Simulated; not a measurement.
# Bi2O2I2, a composed functional: a self-consistent calculation at fixed positions

Program: an electronic-structure code (development build), plane waves with its own PAW datasets. The cell is strained, with displaced atoms. It was generated, and needn't be a real material.

## Input

Lengths are in Å, energies in eV and positions fractional. Keys for the starting density, mixing and convergence are left out.

```yaml
crystal:
  lattice:
    - [4.000175, 0.034751, -0.011232]
    - [0.034751, 4.049783, 0.015156]
    - [-0.025601, 0.034546, 9.074238]
  atoms:
    - { symbol: Bi, position: [0.993166, 0.53318, 0.134288] }
    - { symbol: Bi, position: [0.513993, 0.010393, 0.8827] }
    - { symbol: O, position: [0.907641, 0.984906, 0.03181] }
    - { symbol: O, position: [0.462453, 0.491803, 0.989719] }
    - { symbol: I, position: [0.998604, 0.459429, 0.63225] }
    - { symbol: I, position: [0.497209, 0.089545, 0.306969] }
kpoints:
  mp_grid: { grid: [3, 3, 1], shift: [0, 0, 0] }
magnetization:
  spin_polarized: false
scf:
  occupations: { method: fermi_dirac, width: 0.0224 }
hamiltonian:
  pseudopotentials: { kind: paw }
  xc:
    exchange: pbe
    correlation: pbe
    exx: { coeff: 0.132, omega: 0.239 }
basis:
  ecutwfc: 420
```

## Result

The hybrid ran on the mesh above. Its free energy and density were then corrected to a 5×5×2 mesh, by adding the change that a PBE run showed between the two meshes.

- Free energy: -40961.5336 eV per cell, -6826.9223 eV per atom (its zero depends on the PAW datasets)
- Valence electrons: 76
- k-points at the start of the run: 5
- Spin: not polarised

Electrons near each atom are the smooth valence density's integral over a sphere (radii in Å: Bi 1.40, O 0.95, I 1.40). The spheres may overlap, only waves up to 11 Å⁻¹ are summed, and the values aren't ionic charges.

| Atom | Electrons |
|---|---|
| Bi 1 | 12.73 |
| Bi 2 | 12.71 |
| O 3 | 5.77 |
| O 4 | 5.69 |
| I 5 | 15.07 |
| I 6 | 15.16 |

Long-wave Fourier components of the smooth valence density, as its integral over the cell times exp(-iG·r), in electrons:

| h k l | d, Å | Re | Im |
|---|---|---|---|
| 0 0 1 | 9.074 | 14.3 | -4.91 |
| 0 0 2 | 4.537 | -1.33 | -6.01 |
| 0 1 0 | 4.049 | -1.36 | -8.23 |
| 1 0 0 | 4.000 | -0.69 | 2.78 |
| 0 1 1 | 3.708 | 3.16 | -0.74 |
| 0 1 -1 | 3.687 | 6.71 | 11.3 |
| 1 0 -1 | 3.668 | -5.41 | -3.02 |
| 1 0 1 | 3.652 | -5.12 | 7.73 |
| 0 1 2 | 3.033 | -0.96 | 33.0 |
| 0 0 3 | 3.025 | 14.0 | 11.1 |
| 0 1 -2 | 3.010 | -7.49 | -24.2 |
| 1 0 -2 | 3.009 | 3.14 | 35.7 |
| 1 0 2 | 2.992 | 5.19 | -32.8 |
| 1 1 0 | 2.870 | -24.8 | 8.82 |

This state isn't known to be the ground state.
